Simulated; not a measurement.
# Ga3Rh3, r2SCAN: a self-consistent calculation at fixed positions

Program: an electronic-structure code (development build), plane waves with its own PAW datasets. The cell is a slab in vacuum. It was generated, and needn't be a real material.

## Input

Lengths are in Å, energies in eV and positions fractional. Keys for the starting density, mixing and convergence are left out.

```yaml
crystal:
  lattice:
    - [2.903446, 0.0, 0.0]
    - [-0.183268, 3.013488, 0.0]
    - [0.0, 0.0, 24.60998084]
  atoms:
    - { symbol: Ga, position: [0.020196, 0.001381, 0.40569986] }
    - { symbol: Ga, position: [0.069154, 0.971498, 0.53312871] }
    - { symbol: Ga, position: [0.065109, 0.949539, 0.65461168] }
    - { symbol: Rh, position: [0.493869, 0.469495, 0.34538832] }
    - { symbol: Rh, position: [0.530067, 0.498571, 0.46390926] }
    - { symbol: Rh, position: [0.579159, 0.482357, 0.59417976] }
kpoints:
  mp_grid: { grid: [6, 6, 1], shift: [0.0, 0.0, 0.0] }
magnetization:
  spin_polarized: false
scf:
  occupations: { method: fermi_dirac, width: 0.015 }
  lower_state_search: "off"
hamiltonian:
  pseudopotentials: { kind: paw }
  xc: r2scan
efield:
  axis: 3
  dipole_correction: true
basis:
  ecutwfc: 500
```

## Result

- Free energy: -30617.9085 eV per cell, -5102.9847 eV per atom (its zero depends on the PAW datasets)
- Energy extrapolated to zero smearing: -30617.9058 eV per cell
- Valence electrons: 90
- k-points at the start of the run: 20
- Spin: not polarised

Electrons near each atom are the smooth valence density's integral over a sphere (radii in Å: Ga 1.40, Rh 1.40). The spheres may overlap, only waves up to 11 Å⁻¹ are summed, and the values aren't ionic charges.

| Atom | Electrons |
|---|---|
| Ga 1 | 12.56 |
| Ga 2 | 12.34 |
| Ga 3 | 12.07 |
| Rh 4 | 16.22 |
| Rh 5 | 16.52 |
| Rh 6 | 16.61 |

Long-wave Fourier components of the smooth valence density, as the integral over the cell of the density times exp(-iG·r), in electrons:

| h k l | d, Å | Re | Im |
|---|---|---|---|
| 0 0 1 | 24.610 | -70.6 | -2.20 |
| 0 0 2 | 12.305 | 26.8 | 2.17 |
| 0 0 3 | 8.203 | 10.9 | -0.12 |
| 0 0 4 | 6.152 | -21.8 | -1.47 |
| 0 0 5 | 4.922 | 9.70 | 0.45 |
| 0 0 6 | 4.102 | 5.63 | 2.68 |
| 0 0 7 | 3.516 | -8.34 | -5.25 |
| 0 0 8 | 3.076 | -1.19 | 5.09 |
| 0 1 0 | 3.014 | -5.39 | 1.04 |
| 0 1 1 | 2.991 | 0.40 | 8.02 |
| 0 1 -1 | 2.991 | 7.90 | -9.79 |
| 0 1 2 | 2.927 | 2.78 | -7.03 |
| 0 1 -2 | 2.927 | -5.55 | 8.28 |
| 1 0 0 | 2.898 | -4.73 | -1.86 |

This state isn't known to be the ground state.
